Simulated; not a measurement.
# Ge4Ni2Tb2, LDA: a self-consistent calculation at fixed positions

Program: an electronic-structure code (development build), plane waves with its own PAW datasets. The cell is a crystal's, with a point defect. It was generated, and needn't be a real material.

## Input

Lengths are in Å, energies in eV and positions fractional. Keys for the starting density, mixing and convergence are left out.

```yaml
crystal:
  lattice:
    - [4.208576, -0.001733, 0.003653]
    - [2.107737, -8.349723, 0.012897]
    - [-0.003585, 0.005456, -4.101937]
  atoms:
    - { symbol: Ge, position: [0.417295, 0.102871, 0.745176] }
    - { symbol: Ge, position: [0.54918, 0.903774, 0.221929] }
    - { symbol: Ge, position: [0.746135, 0.499215, 0.758513] }
    - { symbol: Ni, position: [0.241663, 0.490924, 0.24862] }
    - { symbol: Ge, position: [0.32965, 0.368502, 0.734016] }
    - { symbol: Ni, position: [0.697253, 0.631871, 0.259223] }
    - { symbol: Tb, position: [0.109348, 0.795387, 0.751692] }
    - { symbol: Tb, position: [0.888894, 0.220364, 0.264634] }
kpoints:
  mp_grid: { grid: [5, 2, 5], shift: [0.0, 0.5, 0.0] }
magnetization:
  spin_polarized: false
scf:
  occupations: { method: fermi_dirac }
  lower_state_search: "off"
hamiltonian:
  pseudopotentials: { kind: paw }
  xc: lda
basis:
  ecutwfc: 420
```

## Result

- Free energy: -47871.5453 eV per cell, -5983.9432 eV per atom (its zero depends on the PAW datasets)
- Energy extrapolated to zero smearing: -47870.6981 eV per cell
- Valence electrons: 130
- k-points at the start of the run: 25
- Spin: not polarised

Electrons near each atom are the smooth valence density's integral over a sphere (radii in Å: Ge 1.40, Ni 1.38, Tb 1.40). The spheres may overlap, only waves up to 11 Å⁻¹ are summed, and the values aren't ionic charges.

| Atom | Electrons |
|---|---|
| Ge 1 | 13.22 |
| Ge 2 | 13.11 |
| Ge 3 | 13.34 |
| Ni 4 | 17.89 |
| Ge 5 | 13.64 |
| Ni 6 | 17.98 |
| Tb 7 | 16.88 |
| Tb 8 | 16.96 |

Long-wave Fourier components of the smooth valence density, as the integral over the cell of the density times exp(-iG·r), in electrons:

| h k l | d, Å | Re | Im |
|---|---|---|---|
| 0 1 0 | 8.349 | -21.5 | 1.14 |
| 0 2 0 | 4.174 | 6.13 | -0.05 |
| 0 0 1 | 4.102 | -0.81 | -8.19 |
| 1 1 0 | 4.082 | -11.5 | -1.69 |
| 1 0 0 | 4.080 | -8.49 | -1.48 |
| 0 1 -1 | 3.685 | -2.93 | -5.29 |
| 0 1 1 | 3.678 | 6.38 | 10.9 |
| 1 2 0 | 3.358 | 1.68 | -4.52 |
| 1 -1 0 | 3.356 | 2.01 | -1.12 |
| 0 2 -1 | 2.930 | 15.8 | 5.34 |
| 0 2 1 | 2.922 | -11.5 | -1.03 |
| 1 1 -1 | 2.897 | 14.0 | -5.68 |
| 1 0 -1 | 2.894 | -21.3 | 0.74 |
| 1 0 1 | 2.891 | 18.6 | 0.06 |

This state isn't known to be the ground state. Spin polarisation was switched off, and a magnetic state may lie much lower.
